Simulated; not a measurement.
# O3PbTi, r2SCAN: a self-consistent calculation at fixed positions

Program: an electronic-structure code (development build), plane waves with its own PAW datasets. The cell is strained, with displaced atoms. It was generated, and needn't be a real material.

## Input

Lengths are in Å, energies in eV and positions fractional. Keys for the starting density, mixing and convergence are left out.

```yaml
crystal:
  lattice:
    - [3.90712829, -0.01524998, 0.00757811]
    - [-0.01524998, 3.79199348, 0.02715624]
    - [0.00802632, 0.02876242, 3.99686512]
  atoms:
    - { symbol: O, position: [0.49241965, 0.97890938, 0.61202453] }
    - { symbol: O, position: [0.99223534, 0.51747289, 0.62059726] }
    - { symbol: O, position: [0.49989406, 0.50514557, 0.14053904] }
    - { symbol: Pb, position: [0.99933201, 0.99009943, 0.99562599] }
    - { symbol: Ti, position: [0.50838553, 0.47732025, 0.54463805] }
kpoints:
  mp_grid: { grid: [5, 5, 5], shift: [0.0, 0.0, 0.5] }
magnetization:
  spin_polarized: true
scf:
  occupations: { method: fermi_dirac }
hamiltonian:
  pseudopotentials: { kind: paw }
  xc: r2scan
basis:
  ecutwfc: 500
```

## Result

- Free energy: -16135.2587 eV per cell, -3227.0517 eV per atom (its zero depends on the PAW datasets)
- Energy extrapolated to zero smearing: -16135.2587 eV per cell
- Valence electrons: 44
- k-points at the start of the run: 63
- Spin: collinear, with every site's spin moment under 0.01 μB

Electrons near each atom are the smooth valence density's integral over a sphere (radii in Å: O 0.95, Pb 1.40, Ti 1.40). The spheres may overlap, only waves up to 11 Å⁻¹ are summed, and the values aren't ionic charges.

| Atom | Electrons |
|---|---|
| O 1 | 5.81 |
| O 2 | 5.78 |
| O 3 | 5.88 |
| Pb 4 | 11.91 |
| Ti 5 | 12.82 |

Long-wave Fourier components of the smooth valence density, as the integral over the cell of the density times exp(-iG·r), in electrons:

| h k l | d, Å | Re | Im |
|---|---|---|---|
| 0 0 1 | 3.997 | -3.33 | 5.48 |
| 1 0 0 | 3.907 | -4.33 | 0.50 |
| 0 1 0 | 3.792 | -4.28 | 0.76 |
| 1 0 1 | 2.799 | 10.8 | 1.47 |
| 1 0 -1 | 2.788 | 11.0 | -2.09 |
| 0 1 1 | 2.771 | 10.1 | 2.09 |
| 1 -1 0 | 2.732 | 9.07 | -1.85 |
| 0 1 -1 | 2.731 | 10.6 | -0.80 |
| 1 1 0 | 2.710 | 9.09 | 0.38 |
| 1 -1 -1 | 2.263 | 6.97 | 6.93 |
| 1 1 1 | 2.257 | 7.49 | -5.75 |
| 1 -1 1 | 2.247 | 8.10 | -4.88 |
| 1 1 -1 | 2.230 | 7.29 | 5.91 |
| 0 0 2 | 1.998 | 8.31 | -11.4 |

This state isn't known to be the ground state.
